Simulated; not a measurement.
# GeY2N2H4, a composed functional: a self-consistent calculation at fixed positions

Program: an electronic-structure code (development build), plane waves with its own PAW datasets. The cell is a known structure type with other elements put in, at an estimated volume. It was generated, and needn't be a real material.

## Input

Lengths are in Å, energies in eV and positions fractional. Keys for the starting density, mixing and convergence are left out.

```yaml
crystal:
  lattice:
    - [0.0, 3.502007, 0.0]
    - [5.763372, -1.751003, 0.0]
    - [1.47159, 0.0, -5.230814]
  atoms:
    - { symbol: Ge, position: [0.0, 0.0, 0.0] }
    - { symbol: "Y", position: [0.8812, 0.7624, 0.7537] }
    - { symbol: "Y", position: [0.1188, 0.2376, 0.2463] }
    - { symbol: "N", position: [0.6067, 0.2134, 0.7706] }
    - { symbol: "N", position: [0.3933, 0.7866, 0.2294] }
    - { symbol: H, position: [0.61, 0.22, 0.566] }
    - { symbol: H, position: [0.39, 0.78, 0.434] }
    - { symbol: H, position: [0.701, 0.402, 0.7762] }
    - { symbol: H, position: [0.299, 0.598, 0.2238] }
kpoints:
  mp_grid: { grid: [5, 3, 4], shift: [0.0, 0.5, 0.0] }
magnetization:
  spin_polarized: false
scf:
  occupations: { method: fermi_dirac }
  lower_state_search: "off"
hamiltonian:
  pseudopotentials: { kind: paw }
  xc: { exchange: { pbe: 0.77, rpbe: 0.23 }, correlation: pbesol }
basis:
  ecutwfc: 420
```

## Result

- Free energy: -12842.7823 eV per cell, -1426.9758 eV per atom (its zero depends on the PAW datasets)
- Energy extrapolated to zero smearing: -12842.7110 eV per cell
- Valence electrons: 50
- k-points at the start of the run: 31
- Spin: not polarised

Electrons near each atom are the smooth valence density's integral over a sphere (radii in Å: Ge 1.40, Y 1.40, N 1.02, H 0.66). The spheres may overlap, only waves up to 11 Å⁻¹ are summed, and the values aren't ionic charges.

| Atom | Electrons |
|---|---|
| Ge 1 | 13.92 |
| Y 2 | 9.40 |
| Y 3 | 9.40 |
| N 4 | 5.04 |
| N 5 | 5.04 |
| H 6 | 0.86 |
| H 7 | 0.86 |
| H 8 | 0.88 |
| H 9 | 0.88 |

Long-wave Fourier components of the smooth valence density, as its integral over the cell times exp(-iG·r), in electrons:

| h k l | d, Å | Re | Im |
|---|---|---|---|
| 0 1 0 | 5.548 | 14.7 | 0.00 |
| 0 0 1 | 5.231 | 12.5 | 0.00 |
| 0 1 1 | 4.456 | 5.98 | 0.00 |
| 0 1 -1 | 3.377 | 13.9 | 0.00 |
| 1 0 0 | 3.340 | 12.0 | 0.00 |
| 1 -1 0 | 3.340 | 12.0 | 0.00 |
| 1 0 1 | 2.925 | -2.49 | 0.00 |
| 1 -1 -1 | 2.925 | -2.49 | 0.00 |
| 0 2 1 | 2.782 | 9.78 | 0.00 |
| 0 2 0 | 2.774 | -6.58 | 0.00 |
| 1 0 -1 | 2.716 | 21.2 | 0.00 |
| 1 -1 1 | 2.716 | 21.2 | 0.00 |
| 0 1 2 | 2.660 | 8.46 | 0.00 |
| 0 0 2 | 2.615 | -6.15 | 0.00 |

This state isn't known to be the ground state.
